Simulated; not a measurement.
# Cu2Se2, PBEsol +U: a self-consistent calculation at fixed positions

Program: an electronic-structure code (development build), plane waves with its own PAW datasets. The cell is a known structure type with other elements put in, at an estimated volume. It was generated, and needn't be a real material.

## Input

Lengths are in Å, energies in eV and positions fractional. Keys for the starting density, mixing and convergence are left out.

```yaml
crystal:
  lattice:
    - [2.8891713, 2.8891713, 0.0]
    - [-2.8891713, 2.8891713, 0.0]
    - [0.0, 0.0, 5.7783426]
  atoms:
    - { symbol: Cu, position: [0.0, 0.0, 0.0], spin: 1.0 }
    - { symbol: Cu, position: [0.5, 0.5, 0.5], spin: 1.0 }
    - { symbol: Se, position: [0.5, 0.0, 0.25] }
    - { symbol: Se, position: [0.0, 0.5, 0.75] }
kpoints:
  mp_grid: { grid: [5, 5, 3], shift: [0.5, 0.5, 0.5] }
magnetization:
  spin_polarized: true
scf:
  occupations: { method: fermi_dirac }
hamiltonian:
  pseudopotentials: { kind: paw }
  xc: pbesol
  hubbard:
    projectors: all-electron-ortho-atomic
    sites: [{ species: Cu, l: d, u_eff: 5.34 }]
basis:
  ecutwfc: 420
```

## Result

- Free energy: -24024.2914 eV per cell, -6006.0729 eV per atom (its zero depends on the PAW datasets)
- Energy extrapolated to zero smearing: -24024.2247 eV per cell
- Valence electrons: 70
- k-points at the start of the run: 12
- Spin: collinear, with every site's spin moment under 0.01 μB

Electrons near each atom are the smooth valence density's integral over a sphere (radii in Å: Cu 1.40, Se 1.40). The spheres may overlap, only waves up to 11 Å⁻¹ are summed, and the values aren't ionic charges.

| Atom | Electrons |
|---|---|
| Cu 1 | 18.37 |
| Cu 2 | 18.37 |
| Se 3 | 14.82 |
| Se 4 | 14.82 |

Long-wave Fourier components of the smooth valence density, as the integral over the cell of the density times exp(-iG·r), in electrons:

| h k l | d, Å | Re | Im |
|---|---|---|---|
| 0 1 1 | 3.336 | 30.4 | -23.0 |
| 0 1 -1 | 3.336 | 30.4 | 23.0 |
| 1 0 1 | 3.336 | 30.4 | 23.0 |
| 1 0 -1 | 3.336 | 30.4 | -23.0 |
| 0 0 2 | 2.889 | 7.51 | 0.00 |
| 1 1 0 | 2.889 | 7.53 | 0.00 |
| 1 -1 0 | 2.889 | 7.53 | 0.00 |
| 0 2 0 | 2.043 | 39.1 | 0.00 |
| 1 1 2 | 2.043 | 39.1 | 0.00 |
| 1 1 -2 | 2.043 | 39.1 | 0.00 |
| 1 -1 2 | 2.043 | 39.1 | 0.00 |
| 1 -1 -2 | 2.043 | 39.1 | 0.00 |
| 2 0 0 | 2.043 | 39.1 | 0.00 |
| 0 1 3 | 1.742 | 20.2 | 13.4 |

This state isn't known to be the ground state.
